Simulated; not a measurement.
# WSr2N6Co, LDA +U: a self-consistent calculation at fixed positions

Program: an electronic-structure code (development build), plane waves with its own PAW datasets. The cell is a known structure type with other elements put in, then strained and with its atoms displaced. It was generated, and needn't be a real material.

## Input

Lengths are in Å, energies in eV and positions fractional. Keys for the starting density, mixing and convergence are left out.

```yaml
crystal:
  lattice:
    - [-0.093425, 4.144542, 3.988107]
    - [3.994431, 0.005149, 3.889534]
    - [4.046524, 4.098061, -0.046944]
  atoms:
    - { symbol: W, position: [0.961143, 0.025253, 0.00959], spin: 1.0 }
    - { symbol: Sr, position: [0.216772, 0.278918, 0.239364], spin: 0.0 }
    - { symbol: Sr, position: [0.751356, 0.782404, 0.745916], spin: 0.0 }
    - { symbol: "N", position: [0.770859, 0.238879, 0.239595], spin: 0.0 }
    - { symbol: "N", position: [0.244862, 0.743701, 0.249149], spin: 0.0 }
    - { symbol: "N", position: [0.254992, 0.757501, 0.74526], spin: 0.0 }
    - { symbol: "N", position: [0.733148, 0.249168, 0.75374], spin: 0.0 }
    - { symbol: "N", position: [0.24045, 0.224184, 0.816149], spin: 0.0 }
    - { symbol: "N", position: [0.739549, 0.785546, 0.221692], spin: 0.0 }
    - { symbol: Co, position: [0.514165, 0.461246, 0.556921], spin: 3.0 }
kpoints:
  mp_grid: { grid: [4, 4, 4], shift: [0.0, 0.0, 0.0] }
magnetization:
  spin_polarized: true
scf:
  occupations: { method: tetrahedron }
hamiltonian:
  pseudopotentials: { kind: paw }
  xc: lda
  hubbard:
    projectors: atomic
    sites:
      - { species: Co, l: d, u_eff: 3.51 }
      - { species: W, l: d, u_eff: 1.95 }
    double_counting: amf
total_charge: 1
basis:
  ecutwfc: 420
```

## Result

- Free energy: -24333.3923 eV per cell, -2433.3392 eV per atom (its zero depends on the PAW datasets)
- Valence electrons: 80
- k-points at the start of the run: 36
- Spin: collinear
- Total spin moment of the cell: about 0.0 μB

Electrons near each atom are the smooth valence density's integral over a sphere (radii in Å: W 1.40, Sr 1.40, N 1.02, Co 1.39). The spheres may overlap, only waves up to 11 Å⁻¹ are summed, and the values aren't ionic charges. The spin moments are the program's own, from other spheres that don't overlap.

| Atom | Electrons | Spin moment, μB |
|---|---|---|
| W 1 | 13.59 | -0.01 |
| Sr 2 | 8.05 | -0.01 |
| Sr 3 | 8.03 | 0.00 |
| N 4 | 4.81 | 0.18 |
| N 5 | 4.43 | -1.00 |
| N 6 | 4.52 | -0.38 |
| N 7 | 4.87 | 0.41 |
| N 8 | 4.70 | -0.10 |
| N 9 | 4.77 | 0.08 |
| Co 10 | 17.21 | 0.75 |

Long-wave Fourier components of the smooth valence density, as its integral over the cell times exp(-iG·r), in electrons:

| h k l | d, Å | Re | Im |
|---|---|---|---|
| 1 0 0 | 4.767 | -2.97 | 3.96 |
| 0 0 1 | 4.695 | -0.35 | 4.21 |
| 1 1 1 | 4.620 | -6.72 | 3.38 |
| 0 1 0 | 4.611 | -1.92 | -5.24 |
| 1 0 1 | 4.118 | 17.6 | -7.40 |
| 0 1 1 | 4.065 | 18.8 | -3.41 |
| 1 1 0 | 3.960 | 18.9 | 4.00 |
| 1 -1 0 | 2.907 | 19.9 | 2.23 |
| 1 0 -1 | 2.889 | 21.0 | 6.06 |
| 1 1 2 | 2.879 | 18.8 | -8.63 |
| 2 1 1 | 2.873 | 20.4 | -2.71 |
| 0 1 -1 | 2.837 | 19.4 | 3.24 |
| 1 2 1 | 2.787 | 20.3 | -0.93 |
| 2 0 1 | 2.495 | -6.86 | 7.70 |

This state isn't known to be the ground state.
